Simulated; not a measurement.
# Li2Rh2Sn8C, r2SCAN: a self-consistent calculation at fixed positions

Program: an electronic-structure code (development build), plane waves with its own PAW datasets. The cell is a crystal's, with a point defect. It was generated, and needn't be a real material.

## Input

Lengths are in Å, energies in eV and positions fractional. Keys for the starting density, mixing and convergence are left out.

```yaml
crystal:
  lattice:
    - [-0.045572, 7.070532, 0.168064]
    - [6.611535, -0.045572, -0.025523]
    - [3.304997, 3.367513, -5.607727]
  atoms:
    - { symbol: Li, position: [0.005849, 0.979386, 0.008483] }
    - { symbol: Li, position: [0.501258, 0.495914, 0.999003] }
    - { symbol: Rh, position: [0.242894, 0.234905, 0.507759] }
    - { symbol: Rh, position: [0.741098, 0.786726, 0.476737] }
    - { symbol: Sn, position: [0.723696, 0.541043, 0.267046] }
    - { symbol: Sn, position: [0.554294, 0.034419, 0.263889] }
    - { symbol: Sn, position: [0.011408, 0.179142, 0.275413] }
    - { symbol: Sn, position: [0.232257, 0.744212, 0.231849] }
    - { symbol: Sn, position: [0.798692, 0.300898, 0.727182] }
    - { symbol: Sn, position: [0.997882, 0.812292, 0.720368] }
    - { symbol: Sn, position: [0.483575, 0.959031, 0.725476] }
    - { symbol: Sn, position: [0.255308, 0.444356, 0.783922] }
    - { symbol: C, position: [0.632397, 0.842839, 0.972519] }
kpoints:
  mp_grid: { grid: [3, 3, 3], shift: [0.0, 0.0, 0.0] }
magnetization:
  spin_polarized: false
scf:
  occupations: { method: gaussian, width: 0.1459 }
  lower_state_search: "off"
hamiltonian:
  pseudopotentials: { kind: paw }
  xc: r2scan
total_charge: -1
basis:
  ecutwfc: 500
```

## Result

- Free energy: -61787.8675 eV per cell, -4752.9129 eV per atom (its zero depends on the PAW datasets)
- Energy extrapolated to zero smearing: -61787.8293 eV per cell
- Valence electrons: 157
- k-points at the start of the run: 14
- Spin: not polarised

Electrons near each atom are the smooth valence density's integral over a sphere (radii in Å: Li 1.40, Rh 1.40, Sn 1.40, C 1.06). The spheres may overlap, only waves up to 11 Å⁻¹ are summed, and the values aren't ionic charges.

| Atom | Electrons |
|---|---|
| Li 1 | 2.94 |
| Li 2 | 2.80 |
| Rh 3 | 16.22 |
| Rh 4 | 16.48 |
| Sn 5 | 12.24 |
| Sn 6 | 12.33 |
| Sn 7 | 12.38 |
| Sn 8 | 12.25 |
| Sn 9 | 12.20 |
| Sn 10 | 12.31 |
| Sn 11 | 12.37 |
| Sn 12 | 12.25 |
| C 13 | 3.51 |

Long-wave Fourier components of the smooth valence density, as its integral over the cell times exp(-iG·r), in electrons:

| h k l | d, Å | Re | Im |
|---|---|---|---|
| 1 0 0 | 6.133 | 0.77 | 3.94 |
| 1 0 1 | 5.869 | 3.27 | -1.27 |
| 0 1 1 | 5.730 | -2.57 | 1.02 |
| 0 1 0 | 5.694 | 12.5 | 3.12 |
| 0 0 1 | 5.674 | -27.1 | -1.38 |
| 1 -1 0 | 4.859 | 7.80 | 7.76 |
| 1 1 1 | 4.796 | 6.50 | -0.88 |
| 1 -1 -1 | 3.764 | -17.0 | 4.50 |
| 1 1 0 | 3.715 | -20.1 | -2.73 |
| 1 -1 1 | 3.621 | -19.1 | -0.26 |
| 1 1 2 | 3.613 | -24.9 | -4.47 |
| 2 0 1 | 3.532 | 1.96 | 3.37 |
| 1 0 -1 | 3.405 | -8.21 | -5.27 |
| 0 2 1 | 3.305 | -10.7 | 0.80 |

This state isn't known to be the ground state.
